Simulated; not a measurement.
# K2H8Al2, PBE: a self-consistent calculation at fixed positions

Program: an electronic-structure code (development build), plane waves with its own PAW datasets. The cell is strained, with displaced atoms. It was generated, and needn't be a real material.

## Input

Lengths are in Å, energies in eV and positions fractional. Keys for the starting density, mixing and convergence are left out.

```yaml
crystal:
  lattice:
    - [0.017464, 5.490517, -0.020602]
    - [5.440998, 0.017464, 0.190202]
    - [2.507976, 2.777956, -6.30266]
  atoms:
    - { symbol: K, position: [0.374995, 0.113896, 0.760418] }
    - { symbol: K, position: [0.616384, 0.892563, 0.229995] }
    - { symbol: H, position: [0.904397, 0.826085, 0.91722] }
    - { symbol: H, position: [0.29537, 0.165925, 0.425756] }
    - { symbol: H, position: [0.667391, 0.250168, 0.923222] }
    - { symbol: H, position: [0.780635, 0.384428, 0.439606] }
    - { symbol: H, position: [0.093946, 0.221748, 0.085288] }
    - { symbol: H, position: [0.683552, 0.824989, 0.58967] }
    - { symbol: H, position: [0.319716, 0.691127, 0.102956] }
    - { symbol: H, position: [0.217467, 0.587676, 0.577239] }
    - { symbol: Al, position: [0.87773, 0.594751, 0.736804] }
    - { symbol: Al, position: [0.132436, 0.389775, 0.254806] }
kpoints:
  mp_grid: { grid: [4, 4, 3], shift: [0.5, 0.5, 0.0] }
magnetization:
  spin_polarized: false
scf:
  occupations: { method: fermi_dirac }
  lower_state_search: "off"
hamiltonian:
  pseudopotentials: { kind: paw }
  xc: pbe
basis:
  ecutwfc: 420
```

## Result

- Free energy: -4277.2243 eV per cell, -356.4354 eV per atom (its zero depends on the PAW datasets)
- Energy extrapolated to zero smearing: -4277.2243 eV per cell
- Valence electrons: 32
- k-points at the start of the run: 24
- Spin: not polarised

Electrons near each atom are the smooth valence density's integral over a sphere (radii in Å: K 1.40, H 0.66, Al 1.40). The spheres may overlap, only waves up to 11 Å⁻¹ are summed, and the values aren't ionic charges.

| Atom | Electrons |
|---|---|
| K 1 | 7.85 |
| K 2 | 7.86 |
| H 3 | 0.60 |
| H 4 | 0.62 |
| H 5 | 0.61 |
| H 6 | 0.62 |
| H 7 | 0.64 |
| H 8 | 0.60 |
| H 9 | 0.66 |
| H 10 | 0.63 |
| Al 11 | 1.74 |
| Al 12 | 1.94 |

Long-wave Fourier components of the smooth valence density, as its integral over the cell times exp(-iG·r), in electrons:

| h k l | d, Å | Re | Im |
|---|---|---|---|
| 0 0 1 | 6.376 | 1.09 | 0.06 |
| 0 1 0 | 5.127 | 7.94 | -0.62 |
| 1 0 1 | 5.057 | 5.53 | 0.54 |
| 1 0 0 | 5.028 | -7.49 | -0.40 |
| 0 1 1 | 4.876 | 7.68 | 0.24 |
| 1 1 1 | 3.874 | -0.09 | 0.43 |
| 1 -1 0 | 3.848 | -1.70 | 0.53 |
| 0 1 -1 | 3.466 | -3.66 | 0.08 |
| 1 1 0 | 3.378 | -12.3 | 0.23 |
| 1 -1 1 | 3.377 | 12.4 | 1.08 |
| 1 0 2 | 3.374 | 6.84 | 1.07 |
| 1 0 -1 | 3.348 | -5.40 | 0.09 |
| 1 1 2 | 3.248 | 11.4 | 1.02 |
| 0 1 2 | 3.240 | -4.14 | -0.04 |

This state isn't known to be the ground state.
